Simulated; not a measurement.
# Ti2F6, r2SCAN +U: a self-consistent calculation at fixed positions

Program: an electronic-structure code (development build), plane waves with its own PAW datasets. The cell is a known structure type with other elements put in, at an estimated volume. It was generated, and needn't be a real material.

## Input

Lengths are in Å, energies in eV and positions fractional. Keys for the starting density, mixing and convergence are left out.

```yaml
crystal:
  lattice:
    - [2.63065635, 4.55642668, 0.0]
    - [-2.63065635, 4.55642668, 0.0]
    - [-2.63065635, 1.51880526, 4.50057306]
  atoms:
    - { symbol: Ti, position: [0.0, 0.0, 0.0] }
    - { symbol: Ti, position: [0.5, 0.0, 0.5] }
    - { symbol: F, position: [0.1622, 0.0878, 0.25] }
    - { symbol: F, position: [0.75, 0.9122, 0.25] }
    - { symbol: F, position: [0.3378, 0.5, 0.25] }
    - { symbol: F, position: [0.8378, 0.9122, 0.75] }
    - { symbol: F, position: [0.25, 0.0878, 0.75] }
    - { symbol: F, position: [0.6622, 0.5, 0.75] }
kpoints:
  mp_grid: { grid: [4, 5, 4], shift: [0.0, 0.5, 0.0] }
magnetization:
  spin_polarized: true
scf:
  occupations: { method: fermi_dirac }
hamiltonian:
  pseudopotentials: { kind: paw }
  xc: r2scan
  hubbard:
    projectors: all-electron-ortho-atomic
    sites: [{ species: Ti, l: d, u_eff: 4.32 }]
basis:
  ecutwfc: 500
```

## Result

- Free energy: -9874.7398 eV per cell, -1234.3425 eV per atom (its zero depends on the PAW datasets)
- Energy extrapolated to zero smearing: -9874.7398 eV per cell
- Valence electrons: 66
- k-points at the start of the run: 42
- Spin: collinear
- Total spin moment of the cell: about 2.0 μB

Electrons near each atom are the smooth valence density's integral over a sphere (radii in Å: Ti 1.40, F 0.96). The spheres may overlap, only waves up to 11 Å⁻¹ are summed, and the values aren't ionic charges. The spin moments are the program's own, from other spheres that don't overlap.

| Atom | Electrons | Spin moment, μB |
|---|---|---|
| Ti 1 | 11.61 | 0.73 |
| Ti 2 | 11.61 | 0.73 |
| F 3 | 6.82 | 0.01 |
| F 4 | 6.82 | 0.01 |
| F 5 | 6.82 | 0.00 |
| F 6 | 6.82 | 0.01 |
| F 7 | 6.82 | 0.01 |
| F 8 | 6.82 | 0.00 |

Long-wave Fourier components of the smooth valence density, as its integral over the cell times exp(-iG·r), in electrons:

| h k l | d, Å | Re | Im |
|---|---|---|---|
| 1 0 0 | 4.317 | 0.04 | 0.00 |
| 1 1 0 | 4.317 | -0.04 | 0.00 |
| 1 1 1 | 3.777 | 24.9 | 0.00 |
| 0 1 0 | 3.777 | 24.9 | 0.00 |
| 1 0 -1 | 3.777 | 24.9 | 0.00 |
| 0 1 2 | 2.712 | 5.86 | 0.00 |
| 1 0 1 | 2.712 | 5.92 | 0.00 |
| 1 1 -1 | 2.712 | 5.92 | 0.00 |
| 1 2 1 | 2.631 | -0.05 | 0.00 |
| 1 -1 -1 | 2.631 | -0.05 | 0.00 |
| 2 1 0 | 2.631 | 0.05 | 0.00 |
| 1 0 -2 | 2.323 | -0.20 | 0.00 |
| 1 1 2 | 2.323 | 0.20 | 0.00 |
| 2 1 1 | 2.271 | -17.5 | 0.00 |

This state isn't known to be the ground state.
